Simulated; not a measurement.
# Sn2Co4SrNiF6, PBEsol: a self-consistent calculation at fixed positions

Program: an electronic-structure code (development build), plane waves with its own PAW datasets. The cell is a stack of two films. It was generated, and needn't be a real material.

## Input

Lengths are in Å, energies in eV and positions fractional. Keys for the starting density, mixing and convergence are left out.

```yaml
crystal:
  lattice:
    - [4.959946, 0.001288, -0.006263]
    - [-0.369969, 4.365481, -0.000873]
    - [-0.010954, -0.002651, 8.615296]
  atoms:
    - { symbol: Sn, position: [0.751079, 0.062262, 0.07485] }
    - { symbol: Sn, position: [0.278102, 0.585971, 0.189966] }
    - { symbol: Co, position: [0.268542, 0.064576, 0.088871] }
    - { symbol: Co, position: [0.765005, 0.609648, 0.201642] }
    - { symbol: Co, position: [0.544273, 0.073702, 0.34762] }
    - { symbol: Co, position: [0.030893, 0.075228, 0.340114] }
    - { symbol: Sr, position: [0.207253, 0.563278, 0.812] }
    - { symbol: Ni, position: [0.832803, 0.220412, 0.550455] }
    - { symbol: F, position: [0.652151, 0.38239, 0.683435] }
    - { symbol: F, position: [0.023655, 0.025737, 0.672087] }
    - { symbol: F, position: [0.118388, 0.491197, 0.526154] }
    - { symbol: F, position: [0.751262, 0.798046, 0.923365] }
    - { symbol: F, position: [0.544138, 0.900642, 0.585794] }
    - { symbol: F, position: [0.421576, 0.122558, 0.936426] }
kpoints:
  mp_grid: { grid: [4, 4, 2], shift: [0.5, 0.0, 0.5] }
magnetization:
  spin_polarized: false
scf:
  occupations: { method: fermi_dirac }
  lower_state_search: "off"
hamiltonian:
  pseudopotentials: { kind: paw }
  xc: pbesol
basis:
  ecutwfc: 420
```

## Result

- Free energy: -46363.5213 eV per cell, -3311.6801 eV per atom (its zero depends on the PAW datasets)
- Energy extrapolated to zero smearing: -46363.2289 eV per cell
- Valence electrons: 166
- k-points at the start of the run: 16
- Spin: not polarised

Electrons near each atom are the smooth valence density's integral over a sphere (radii in Å: Sn 1.40, Co 1.39, Sr 1.40, Ni 1.38, F 0.96). The spheres may overlap, only waves up to 11 Å⁻¹ are summed, and the values aren't ionic charges.

| Atom | Electrons |
|---|---|
| Sn 1 | 13.40 |
| Sn 2 | 12.66 |
| Co 3 | 18.89 |
| Co 4 | 16.92 |
| Co 5 | 16.64 |
| Co 6 | 16.74 |
| Sr 7 | 8.00 |
| Ni 8 | 19.82 |
| F 9 | 6.81 |
| F 10 | 6.78 |
| F 11 | 6.69 |
| F 12 | 6.86 |
| F 13 | 6.63 |
| F 14 | 7.05 |

Long-wave Fourier components of the smooth valence density, as its integral over the cell times exp(-iG·r), in electrons:

| h k l | d, Å | Re | Im |
|---|---|---|---|
| 0 0 1 | 8.615 | -2.58 | -32.9 |
| 1 0 0 | 4.942 | 3.51 | 13.6 |
| 0 1 0 | 4.366 | 32.3 | -21.0 |
| 0 0 2 | 4.308 | -1.52 | -22.8 |
| 1 0 -1 | 4.292 | -11.6 | -16.7 |
| 1 0 1 | 4.282 | -15.4 | -12.1 |
| 0 1 -1 | 3.895 | -1.87 | 31.6 |
| 0 1 1 | 3.893 | 2.60 | 6.33 |
| 1 -1 0 | 3.418 | -8.21 | 6.58 |
| 1 0 -2 | 3.252 | -6.28 | 7.62 |
| 1 0 2 | 3.243 | 6.34 | -0.25 |
| 1 -1 -1 | 3.178 | 26.1 | -13.3 |
| 1 -1 1 | 3.175 | 10.8 | -27.3 |
| 1 1 0 | 3.143 | -1.80 | -3.24 |

This state isn't known to be the ground state.
